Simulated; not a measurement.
# Cr4S8Cd2, PBE: a self-consistent calculation at fixed positions

Program: an electronic-structure code (development build), plane waves with its own PAW datasets. The cell matches entry 1541138 of the Crystallography Open Database, at 1.009 times its volume per atom.

## Input

Lengths are in Å, energies in eV and positions fractional. Keys for the starting density, mixing and convergence are left out.

```yaml
crystal:
  lattice:
    - [0.0, 5.124227, 5.124227]
    - [5.124227, 0.0, 5.124227]
    - [5.124227, 5.124227, 0.0]
  atoms:
    - { symbol: Cr, position: [0.625, 0.625, 0.625] }
    - { symbol: Cr, position: [0.125, 0.625, 0.625] }
    - { symbol: Cr, position: [0.625, 0.625, 0.125] }
    - { symbol: Cr, position: [0.625, 0.125, 0.625] }
    - { symbol: S, position: [0.3893, 0.3893, 0.3893] }
    - { symbol: S, position: [0.4179, 0.8607, 0.8607] }
    - { symbol: S, position: [0.3893, 0.3893, 0.8321] }
    - { symbol: S, position: [0.8607, 0.4179, 0.8607] }
    - { symbol: S, position: [0.8321, 0.3893, 0.3893] }
    - { symbol: S, position: [0.8607, 0.8607, 0.8607] }
    - { symbol: S, position: [0.3893, 0.8321, 0.3893] }
    - { symbol: S, position: [0.8607, 0.8607, 0.4179] }
    - { symbol: Cd, position: [0.0, 0.0, 0.0] }
    - { symbol: Cd, position: [0.25, 0.25, 0.25] }
kpoints:
  mp_grid: { grid: [3, 3, 3], shift: [0.0, 0.0, 0.0] }
magnetization:
  spin_polarized: false
scf:
  occupations: { method: fermi_dirac }
  lower_state_search: "off"
hamiltonian:
  pseudopotentials: { kind: paw }
  xc: pbe
basis:
  ecutwfc: 420
```

## Result

- Free energy: -37241.2140 eV per cell, -2660.0867 eV per atom (its zero depends on the PAW datasets)
- Energy extrapolated to zero smearing: -37240.7353 eV per cell
- Valence electrons: 144
- k-points at the start of the run: 4
- Spin: not polarised

Electrons near each atom are the smooth valence density's integral over a sphere (radii in Å: Cr 1.40, S 1.32, Cd 1.40). The spheres may overlap, only waves up to 11 Å⁻¹ are summed, and the values aren't ionic charges.

| Atom | Electrons |
|---|---|
| Cr 1 | 13.37 |
| Cr 2 | 13.37 |
| Cr 3 | 13.37 |
| Cr 4 | 13.37 |
| S 5 | 5.41 |
| S 6 | 5.41 |
| S 7 | 5.41 |
| S 8 | 5.41 |
| S 9 | 5.41 |
| S 10 | 5.41 |
| S 11 | 5.41 |
| S 12 | 5.41 |
| Cd 13 | 18.86 |
| Cd 14 | 18.86 |

Long-wave Fourier components of the smooth valence density, as its integral over the cell times exp(-iG·r), in electrons:

| h k l | d, Å | Re | Im |
|---|---|---|---|
| 0 0 1 | 5.917 | -3.46 | 3.46 |
| 0 1 0 | 5.917 | -3.46 | 3.46 |
| 1 0 0 | 5.917 | -3.46 | 3.46 |
| 1 1 1 | 5.917 | -3.46 | -3.46 |
| 0 1 -1 | 3.623 | 30.7 | 0.00 |
| 1 0 -1 | 3.623 | 30.7 | 0.00 |
| 1 1 2 | 3.623 | 30.7 | 0.00 |
| 1 2 1 | 3.623 | 30.7 | 0.00 |
| 1 -1 0 | 3.623 | 30.7 | 0.00 |
| 2 1 1 | 3.623 | 30.7 | 0.00 |
| 0 1 2 | 3.090 | 26.4 | 26.4 |
| 0 2 1 | 3.090 | 26.4 | 26.4 |
| 1 0 2 | 3.090 | 26.4 | 26.4 |
| 1 1 -1 | 3.090 | 26.4 | -26.4 |

This state isn't known to be the ground state.
